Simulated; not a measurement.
# Na4HgAs2, PBEsol with spin-orbit coupling: a self-consistent calculation at fixed positions

Program: an electronic-structure code (development build), plane waves with its own PAW datasets. The cell is a known structure type with other elements put in, then strained and with its atoms displaced. It was generated, and needn't be a real material.

## Input

Lengths are in Å, energies in eV and positions fractional. Keys for the starting density, mixing and convergence are left out.

```yaml
crystal:
  lattice:
    - [5.290157, 0.041776, 0.008084]
    - [-2.608899, 4.375723, -0.04347]
    - [-0.010426, -3.008182, 9.016072]
  atoms:
    - { symbol: Na, position: [0.181484, 0.367602, 0.629968] }
    - { symbol: Na, position: [0.828238, 0.60366, 0.392127] }
    - { symbol: Hg, position: [0.073374, 0.059233, 0.030798] }
    - { symbol: As, position: [0.149372, 0.251466, 0.261077] }
    - { symbol: As, position: [0.866072, 0.789361, 0.732196] }
    - { symbol: Na, position: [0.389818, 0.793535, 0.206548] }
    - { symbol: Na, position: [0.604454, 0.177566, 0.770347] }
kpoints:
  mp_grid: { grid: [4, 4, 2], shift: [0.5, 0.0, 0.5] }
magnetization:
  noncollinear: true
  spin_orbit: true
scf:
  occupations: { method: fermi_dirac }
hamiltonian:
  pseudopotentials: { kind: paw_fr }
  xc: pbesol
basis:
  ecutwfc: 420
```

## Result

- Free energy: -29238.5124 eV per cell, -4176.9303 eV per atom (its zero depends on the PAW datasets)
- Energy extrapolated to zero smearing: -29238.5114 eV per cell
- Valence electrons: 86
- k-points at the start of the run: 16
- Spin: spinor wavefunctions, with every site's spin moment under 0.01 μB

Electrons near each atom are the smooth valence density's integral over a sphere (radii in Å: Na 1.40, Hg 1.40, As 1.40). The spheres may overlap, only waves up to 11 Å⁻¹ are summed, and the values aren't ionic charges.

| Atom | Electrons |
|---|---|
| Na 1 | 8.23 |
| Na 2 | 8.22 |
| Hg 3 | 18.94 |
| As 4 | 14.64 |
| As 5 | 13.96 |
| Na 6 | 8.32 |
| Na 7 | 8.28 |

Long-wave Fourier components of the smooth valence density, as its integral over the cell times exp(-iG·r), in electrons:

| h k l | d, Å | Re | Im |
|---|---|---|---|
| 0 0 1 | 8.989 | 6.79 | -2.49 |
| 1 0 0 | 4.496 | 24.9 | -8.26 |
| 0 0 2 | 4.494 | -22.7 | -9.27 |
| 1 -1 0 | 4.431 | 27.9 | 0.70 |
| 0 1 -1 | 4.351 | 27.8 | -6.46 |
| 1 0 -1 | 4.332 | 25.5 | -6.30 |
| 1 -1 1 | 4.284 | 18.3 | -0.81 |
| 0 1 0 | 4.158 | 11.5 | -6.46 |
| 1 0 1 | 3.769 | -14.6 | -9.76 |
| 1 -1 -1 | 3.723 | -2.54 | 1.80 |
| 0 1 -2 | 3.712 | 6.52 | 3.96 |
| 1 0 -2 | 3.495 | 23.5 | 0.25 |
| 1 -1 2 | 3.476 | 19.1 | -11.4 |
| 0 1 1 | 3.378 | 17.3 | -2.46 |

This state isn't known to be the ground state.
